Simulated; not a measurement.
# CsErS2, r2SCAN: a self-consistent calculation at fixed positions

Program: an electronic-structure code (development build), plane waves with its own PAW datasets. The cell is a known structure type with other elements put in, at an estimated volume. It was generated, and needn't be a real material.

## Input

Lengths are in Å, energies in eV and positions fractional. Keys for the starting density, mixing and convergence are left out.

```yaml
crystal:
  lattice:
    - [4.19608, 0.0, 0.0]
    - [-2.09804, 3.633917, 0.0]
    - [-2.09804, 1.211306, 7.553835]
  atoms:
    - { symbol: Cs, position: [0.0, 0.0, 0.0] }
    - { symbol: Er, position: [0.5, 0.5, 0.5] }
    - { symbol: S, position: [0.23463, 0.76537, 0.70389] }
    - { symbol: S, position: [0.76537, 0.23463, 0.29611] }
kpoints:
  mp_grid: { grid: [5, 5, 3], shift: [0.0, 0.0, 0.0] }
magnetization:
  spin_polarized: false
scf:
  occupations: { method: fermi_dirac }
  lower_state_search: standard
hamiltonian:
  pseudopotentials: { kind: paw }
  xc: r2scan
basis:
  ecutwfc: 500
```

## Result

- Free energy: -19601.5708 eV per cell, -4900.3927 eV per atom (its zero depends on the PAW datasets)
- Energy extrapolated to zero smearing: -19601.3806 eV per cell
- Valence electrons: 43
- k-points at the start of the run: 24
- Spin: not polarised

Electrons near each atom are the smooth valence density's integral over a sphere (radii in Å: Cs 1.40, Er 1.40, S 1.32). The spheres may overlap, only waves up to 11 Å⁻¹ are summed, and the values aren't ionic charges.

| Atom | Electrons |
|---|---|
| Cs 1 | 6.74 |
| Er 2 | 19.77 |
| S 3 | 5.34 |
| S 4 | 5.34 |

Long-wave Fourier components of the smooth valence density, as the integral over the cell of the density times exp(-iG·r), in electrons:

| h k l | d, Å | Re | Im |
|---|---|---|---|
| 0 0 1 | 7.554 | -15.9 | 0.00 |
| 0 0 2 | 3.777 | 14.5 | 0.00 |
| 1 0 0 | 3.588 | -11.2 | 0.00 |
| 1 -1 -1 | 3.588 | -11.2 | 0.00 |
| 0 1 0 | 3.588 | -11.2 | 0.00 |
| 1 0 -1 | 3.460 | 13.0 | 0.00 |
| 1 -1 0 | 3.460 | 13.0 | 0.00 |
| 0 1 1 | 3.460 | 13.0 | 0.00 |
| 1 0 1 | 3.059 | 22.9 | 0.00 |
| 0 1 -1 | 3.059 | 22.9 | 0.00 |
| 1 -1 -2 | 3.059 | 22.9 | 0.00 |
| 1 0 -2 | 2.835 | -9.07 | 0.00 |
| 1 -1 1 | 2.835 | -9.07 | 0.00 |
| 0 1 2 | 2.835 | -9.07 | 0.00 |

This state isn't known to be the ground state. Spin polarisation was switched off, and a magnetic state may lie much lower.
